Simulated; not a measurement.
# Cs2InAgBr6, PBE: a self-consistent calculation at fixed positions

Program: an electronic-structure code (development build), plane waves with its own PAW datasets. The cell is a known structure type with other elements put in, then strained and with its atoms displaced. It was generated, and needn't be a real material.

## Input

Lengths are in Å, energies in eV and positions fractional. Keys for the starting density, mixing and convergence are left out.

```yaml
crystal:
  lattice:
    - [1.8e-05, 5.204013, 5.33511]
    - [5.20549, 0.038848, 5.29628]
    - [5.278797, 5.238491, -0.03446]
  atoms:
    - { symbol: Cs, position: [0.26518, 0.247901, 0.237798] }
    - { symbol: Cs, position: [0.734516, 0.778705, 0.738579] }
    - { symbol: In, position: [0.9964, 0.998811, 0.006522] }
    - { symbol: Ag, position: [0.512404, 0.486021, 0.47885] }
    - { symbol: Br, position: [0.770057, 0.240218, 0.216483] }
    - { symbol: Br, position: [0.278855, 0.739725, 0.243864] }
    - { symbol: Br, position: [0.251683, 0.763996, 0.721389] }
    - { symbol: Br, position: [0.792224, 0.223164, 0.78192] }
    - { symbol: Br, position: [0.231306, 0.241956, 0.752007] }
    - { symbol: Br, position: [0.783242, 0.761723, 0.207054] }
kpoints:
  mp_grid: { grid: [3, 3, 3], shift: [0.0, 0.0, 0.5] }
magnetization:
  spin_polarized: false
scf:
  occupations: { method: fermi_dirac, width: 0.0187 }
  lower_state_search: "off"
hamiltonian:
  pseudopotentials: { kind: paw }
  xc: pbe
basis:
  ecutwfc: 420
```

## Result

- Free energy: -41237.4385 eV per cell, -4123.7438 eV per atom (its zero depends on the PAW datasets)
- Energy extrapolated to zero smearing: -41237.4385 eV per cell
- Valence electrons: 92
- k-points at the start of the run: 14
- Spin: not polarised

Electrons near each atom are the smooth valence density's integral over a sphere (radii in Å: Cs 1.40, In 1.40, Ag 1.40, Br 1.40). The spheres may overlap, only waves up to 11 Å⁻¹ are summed, and the values aren't ionic charges.

| Atom | Electrons |
|---|---|
| Cs 1 | 6.70 |
| Cs 2 | 6.70 |
| In 3 | 11.94 |
| Ag 4 | 18.03 |
| Br 5 | 6.28 |
| Br 6 | 6.22 |
| Br 7 | 6.14 |
| Br 8 | 6.36 |
| Br 9 | 6.18 |
| Br 10 | 6.23 |

Long-wave Fourier components of the smooth valence density, as its integral over the cell times exp(-iG·r), in electrons:

| h k l | d, Å | Re | Im |
|---|---|---|---|
| 0 0 1 | 6.126 | -2.68 | -2.49 |
| 1 1 1 | 6.074 | -3.30 | -2.63 |
| 1 0 0 | 6.072 | -4.24 | 1.24 |
| 0 1 0 | 6.013 | -2.50 | -1.42 |
| 1 1 0 | 5.332 | 25.6 | 0.08 |
| 0 1 1 | 5.241 | 25.0 | 3.03 |
| 1 0 1 | 5.201 | 25.8 | 5.15 |
| 1 0 -1 | 3.764 | 24.1 | -0.77 |
| 2 1 1 | 3.725 | 24.6 | 4.32 |
| 0 1 -1 | 3.722 | 23.8 | -3.66 |
| 1 1 2 | 3.718 | 23.8 | 5.23 |
| 1 2 1 | 3.712 | 23.3 | 0.65 |
| 1 -1 0 | 3.666 | 23.6 | 1.27 |
| 1 1 -1 | 3.219 | -6.74 | 2.63 |

This state isn't known to be the ground state.
